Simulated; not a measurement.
# Bi8Rh4, PBE: a self-consistent calculation at fixed positions

Program: an electronic-structure code (development build), plane waves with its own PAW datasets. The cell is disordered. It was generated, and needn't be a real material.

## Input

Lengths are in Å, energies in eV and positions fractional. Keys for the starting density, mixing and convergence are left out.

```yaml
crystal:
  lattice:
    - [5.96232, -0.62968, -0.741515]
    - [0.709189, 6.049714, 1.603314]
    - [-0.991494, -1.385959, 7.766736]
  atoms:
    - { symbol: Bi, position: [0.528078, 0.116966, 0.952343] }
    - { symbol: Bi, position: [0.256771, 0.317826, 0.624959] }
    - { symbol: Bi, position: [0.951765, 0.588419, 0.981396] }
    - { symbol: Bi, position: [0.595934, 0.590536, 0.516524] }
    - { symbol: Bi, position: [0.459113, 0.666946, 0.84438] }
    - { symbol: Bi, position: [0.846338, 0.243422, 0.74188] }
    - { symbol: Bi, position: [0.869956, 0.396774, 0.312699] }
    - { symbol: Bi, position: [0.367754, 0.79508, 0.1757] }
    - { symbol: Rh, position: [0.522643, 0.034727, 0.481123] }
    - { symbol: Rh, position: [0.939105, 0.974482, 0.207336] }
    - { symbol: Rh, position: [0.046354, 0.869083, 0.632442] }
    - { symbol: Rh, position: [0.306235, 0.342647, 0.224376] }
kpoints:
  mp_grid: { grid: [3, 3, 3], shift: [0.5, 0.5, 0.5] }
magnetization:
  spin_polarized: false
scf:
  occupations: { method: fermi_dirac }
  lower_state_search: "off"
hamiltonian:
  pseudopotentials: { kind: paw }
  xc: pbe
basis:
  ecutwfc: 420
```

## Result

- Free energy: -124775.7658 eV per cell, -10397.9805 eV per atom (its zero depends on the PAW datasets)
- Energy extrapolated to zero smearing: -124775.5994 eV per cell
- Valence electrons: 188
- k-points at the start of the run: 14
- Spin: not polarised

Electrons near each atom are the smooth valence density's integral over a sphere (radii in Å: Bi 1.40, Rh 1.40). The spheres may overlap, only waves up to 11 Å⁻¹ are summed, and the values aren't ionic charges.

| Atom | Electrons |
|---|---|
| Bi 1 | 12.94 |
| Bi 2 | 13.00 |
| Bi 3 | 12.92 |
| Bi 4 | 13.00 |
| Bi 5 | 12.96 |
| Bi 6 | 12.99 |
| Bi 7 | 12.87 |
| Bi 8 | 12.95 |
| Rh 9 | 16.03 |
| Rh 10 | 15.92 |
| Rh 11 | 15.90 |
| Rh 12 | 16.04 |

Long-wave Fourier components of the smooth valence density, as its integral over the cell times exp(-iG·r), in electrons:

| h k l | d, Å | Re | Im |
|---|---|---|---|
| 0 0 1 | 7.732 | -8.62 | -4.52 |
| 0 1 0 | 6.284 | 2.38 | -6.10 |
| 1 0 0 | 5.886 | -7.58 | -3.22 |
| 1 0 -1 | 5.289 | 9.72 | 0.42 |
| 0 1 1 | 5.038 | -7.37 | 6.51 |
| 0 1 -1 | 4.730 | -1.96 | 10.1 |
| 1 -1 0 | 4.308 | -2.41 | 2.42 |
| 1 1 0 | 4.285 | 1.28 | 2.60 |
| 1 0 1 | 4.247 | -0.72 | -4.23 |
| 1 -1 -1 | 4.147 | -18.1 | 5.90 |
| 1 1 -1 | 3.953 | -2.53 | -1.48 |
| 0 0 2 | 3.866 | -10.8 | -17.1 |
| 1 0 -2 | 3.625 | -5.35 | 30.4 |
| 1 1 1 | 3.572 | 1.58 | 14.1 |

This state isn't known to be the ground state.
